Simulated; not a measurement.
# Ni4Si2O8, a composed functional: a self-consistent calculation at fixed positions

Program: an electronic-structure code (development build), plane waves with its own PAW datasets. The cell matches entry 9005817 of the Crystallography Open Database, at 1.039 times its volume per atom.

## Input

Lengths are in Å, energies in eV and positions fractional. Keys for the starting density, mixing and convergence are left out.

```yaml
crystal:
  lattice:
    - [0.0, 4.07411173, 4.07411173]
    - [4.07411173, 0.0, 4.07411173]
    - [4.07411173, 4.07411173, 0.0]
  atoms:
    - { symbol: Ni, position: [0.625, 0.625, 0.625] }
    - { symbol: Ni, position: [0.125, 0.625, 0.625] }
    - { symbol: Ni, position: [0.625, 0.625, 0.125] }
    - { symbol: Ni, position: [0.625, 0.125, 0.625] }
    - { symbol: Si, position: [0.0, 0.0, 0.0] }
    - { symbol: Si, position: [0.25, 0.25, 0.25] }
    - { symbol: O, position: [0.3689, 0.3689, 0.3689] }
    - { symbol: O, position: [0.3567, 0.8811, 0.8811] }
    - { symbol: O, position: [0.3689, 0.3689, 0.8933] }
    - { symbol: O, position: [0.8811, 0.3567, 0.8811] }
    - { symbol: O, position: [0.8933, 0.3689, 0.3689] }
    - { symbol: O, position: [0.8811, 0.8811, 0.8811] }
    - { symbol: O, position: [0.3689, 0.8933, 0.3689] }
    - { symbol: O, position: [0.8811, 0.8811, 0.3567] }
kpoints:
  mp_grid: { grid: [4, 4, 4], shift: [0.0, 0.0, 0.0] }
magnetization:
  spin_polarized: false
scf:
  occupations: { method: tetrahedron }
  lower_state_search: "off"
hamiltonian:
  pseudopotentials: { kind: paw }
  xc: { exchange: r2scan, correlation: pbe }
basis:
  ecutwfc: 500
```

## Result

- Free energy: -29205.9641 eV per cell, -2086.1403 eV per atom (its zero depends on the PAW datasets)
- Valence electrons: 128
- k-points at the start of the run: 8
- Spin: not polarised

Electrons near each atom are the smooth valence density's integral over a sphere (radii in Å: Ni 1.38, Si 1.40, O 0.95). The spheres may overlap, only waves up to 11 Å⁻¹ are summed, and the values aren't ionic charges.

| Atom | Electrons |
|---|---|
| Ni 1 | 17.57 |
| Ni 2 | 17.57 |
| Ni 3 | 17.57 |
| Ni 4 | 17.57 |
| Si 5 | 6.38 |
| Si 6 | 6.38 |
| O 7 | 5.84 |
| O 8 | 5.84 |
| O 9 | 5.84 |
| O 10 | 5.84 |
| O 11 | 5.84 |
| O 12 | 5.84 |
| O 13 | 5.84 |
| O 14 | 5.84 |

Long-wave Fourier components of the smooth valence density, as its integral over the cell times exp(-iG·r), in electrons:

| h k l | d, Å | Re | Im |
|---|---|---|---|
| 0 0 1 | 4.704 | -18.3 | 18.3 |
| 0 1 0 | 4.704 | -18.3 | 18.3 |
| 1 0 0 | 4.704 | -18.3 | 18.3 |
| 1 1 1 | 4.704 | -18.3 | -18.3 |
| 0 1 -1 | 2.881 | 1.68 | 0.00 |
| 1 0 -1 | 2.881 | 1.68 | 0.00 |
| 1 1 2 | 2.881 | 1.68 | 0.00 |
| 1 2 1 | 2.881 | 1.68 | 0.00 |
| 1 -1 0 | 2.881 | 1.68 | 0.00 |
| 2 1 1 | 2.881 | 1.68 | 0.00 |
| 1 1 -1 | 2.457 | 18.1 | -18.1 |
| 1 2 0 | 2.457 | 18.1 | 18.1 |
| 2 1 0 | 2.457 | 18.1 | 18.1 |
| 2 2 1 | 2.457 | 18.1 | -18.1 |

This state isn't known to be the ground state.
